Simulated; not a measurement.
# Sn2Lu2Ag2, PBE: a self-consistent calculation at fixed positions

Program: an electronic-structure code (development build), plane waves with its own PAW datasets. The cell matches entry 7209347 of the Crystallography Open Database, at 1.041 times its volume per atom.

## Input

Lengths are in Å, energies in eV and positions fractional. Keys for the starting density, mixing and convergence are left out.

```yaml
crystal:
  lattice:
    - [4.697421, 0.0, 0.0]
    - [-2.34871, 4.068088, 0.0]
    - [0.0, 0.0, 7.329395]
  atoms:
    - { symbol: Sn, position: [0.3333, 0.6667, 0.279] }
    - { symbol: Sn, position: [0.6666, 0.3333, 0.779] }
    - { symbol: Lu, position: [0.0, 0.0, 0.0] }
    - { symbol: Lu, position: [0.0, 0.0, 0.5] }
    - { symbol: Ag, position: [0.3333, 0.6667, 0.685] }
    - { symbol: Ag, position: [0.6666, 0.3333, 0.185] }
kpoints:
  mp_grid: { grid: [5, 5, 3], shift: [0.0, 0.0, 0.5] }
magnetization:
  spin_polarized: false
scf:
  occupations: { method: gaussian, width: 0.0388 }
  lower_state_search: "off"
hamiltonian:
  pseudopotentials: { kind: paw }
  xc: pbe
basis:
  ecutwfc: 420
```

## Result

- Free energy: -56697.3896 eV per cell, -9449.5649 eV per atom (its zero depends on the PAW datasets)
- Energy extrapolated to zero smearing: -56697.3877 eV per cell
- Valence electrons: 116
- k-points at the start of the run: 24
- Spin: not polarised

Electrons near each atom are the smooth valence density's integral over a sphere (radii in Å: Sn 1.40, Lu 1.40, Ag 1.40). The spheres may overlap, only waves up to 11 Å⁻¹ are summed, and the values aren't ionic charges.

| Atom | Electrons |
|---|---|
| Sn 1 | 12.38 |
| Sn 2 | 12.38 |
| Lu 3 | 22.79 |
| Lu 4 | 22.79 |
| Ag 5 | 18.19 |
| Ag 6 | 18.19 |

Long-wave Fourier components of the smooth valence density, as its integral over the cell times exp(-iG·r), in electrons:

| h k l | d, Å | Re | Im |
|---|---|---|---|
| 0 1 0 | 4.068 | 14.5 | 0.00 |
| 1 0 0 | 4.068 | 14.4 | -0.01 |
| 1 -1 0 | 4.068 | 14.4 | -0.01 |
| 0 0 2 | 3.665 | 0.54 | -14.1 |
| 0 1 1 | 3.557 | -6.46 | -12.6 |
| 0 1 -1 | 3.557 | 6.46 | -12.6 |
| 1 0 1 | 3.557 | 6.45 | 12.6 |
| 1 0 -1 | 3.557 | -6.46 | 12.6 |
| 1 -1 1 | 3.557 | -6.45 | -12.6 |
| 1 -1 -1 | 3.557 | 6.46 | -12.6 |
| 0 1 2 | 2.723 | 47.1 | 5.82 |
| 0 1 -2 | 2.723 | 47.1 | -5.82 |
| 1 0 2 | 2.723 | 47.1 | 5.83 |
| 1 0 -2 | 2.723 | 47.1 | -5.82 |

This state isn't known to be the ground state.
